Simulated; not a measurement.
# O6CoReSr2, a composed functional: a self-consistent calculation at fixed positions

Program: an electronic-structure code (development build), plane waves with its own PAW datasets. The cell is strained, with displaced atoms. It was generated, and needn't be a real material.

## Input

Lengths are in Å, energies in eV and positions fractional. Keys for the starting density, mixing and convergence are left out.

```yaml
crystal:
  lattice:
    - [-0.037476, 5.805369, -0.125549]
    - [5.460443, -0.037476, 0.007433]
    - [2.706171, 2.973673, -4.0916]
  atoms:
    - { symbol: O, position: [0.232495, 0.26765, 0.00562] }
    - { symbol: O, position: [0.273321, 0.766308, 0.007885] }
    - { symbol: O, position: [0.772539, 0.732524, 0.010189] }
    - { symbol: O, position: [0.720065, 0.233328, 0.985853] }
    - { symbol: Co, position: [0.012945, 0.012277, 0.007532] }
    - { symbol: Re, position: [0.50224, 0.504882, 0.027129] }
    - { symbol: Sr, position: [0.761591, 0.267254, 0.484485] }
    - { symbol: Sr, position: [0.245903, 0.742107, 0.531087] }
    - { symbol: O, position: [0.228451, 0.272952, 0.494616] }
    - { symbol: O, position: [0.763664, 0.76056, 0.518458] }
kpoints:
  mp_grid: { grid: [4, 4, 5], shift: [0.0, 0.0, 0.0] }
magnetization:
  spin_polarized: false
scf:
  occupations: { method: fermi_dirac }
  lower_state_search: "off"
hamiltonian:
  pseudopotentials: { kind: paw }
  xc: { exchange: slater, correlation: pbe }
basis:
  ecutwfc: 420
```

## Result

- Free energy: -25645.9087 eV per cell, -2564.5909 eV per atom (its zero depends on the PAW datasets)
- Energy extrapolated to zero smearing: -25645.7837 eV per cell
- Valence electrons: 88
- k-points at the start of the run: 42
- Spin: not polarised

Electrons near each atom are the smooth valence density's integral over a sphere (radii in Å: O 0.95, Co 1.39, Re 1.40, Sr 1.40). The spheres may overlap, only waves up to 11 Å⁻¹ are summed, and the values aren't ionic charges.

| Atom | Electrons |
|---|---|
| O 1 | 5.60 |
| O 2 | 5.60 |
| O 3 | 5.63 |
| O 4 | 5.58 |
| Co 5 | 17.02 |
| Re 6 | 14.29 |
| Sr 7 | 8.01 |
| Sr 8 | 8.01 |
| O 9 | 5.64 |
| O 10 | 5.57 |

Long-wave Fourier components of the smooth valence density, as its integral over the cell times exp(-iG·r), in electrons:

| h k l | d, Å | Re | Im |
|---|---|---|---|
| 1 0 1 | 4.809 | 1.84 | -0.20 |
| 1 0 0 | 4.613 | 4.92 | -1.06 |
| 0 1 0 | 4.525 | 2.00 | -0.70 |
| 0 1 1 | 4.516 | 3.22 | 0.50 |
| 0 0 1 | 4.030 | 22.2 | -1.68 |
| 1 -1 0 | 4.002 | 21.6 | 1.01 |
| 1 1 1 | 3.950 | 20.8 | -3.93 |
| 2 0 1 | 2.900 | 20.4 | -4.70 |
| 1 -1 1 | 2.886 | 19.8 | -3.81 |
| 1 1 2 | 2.861 | 18.3 | -4.38 |
| 1 -1 -1 | 2.796 | 19.1 | 1.21 |
| 1 1 0 | 2.782 | 18.8 | -1.68 |
| 0 2 1 | 2.730 | 18.7 | -6.76 |
| 2 -1 1 | 2.482 | 6.52 | -0.70 |

This state isn't known to be the ground state.
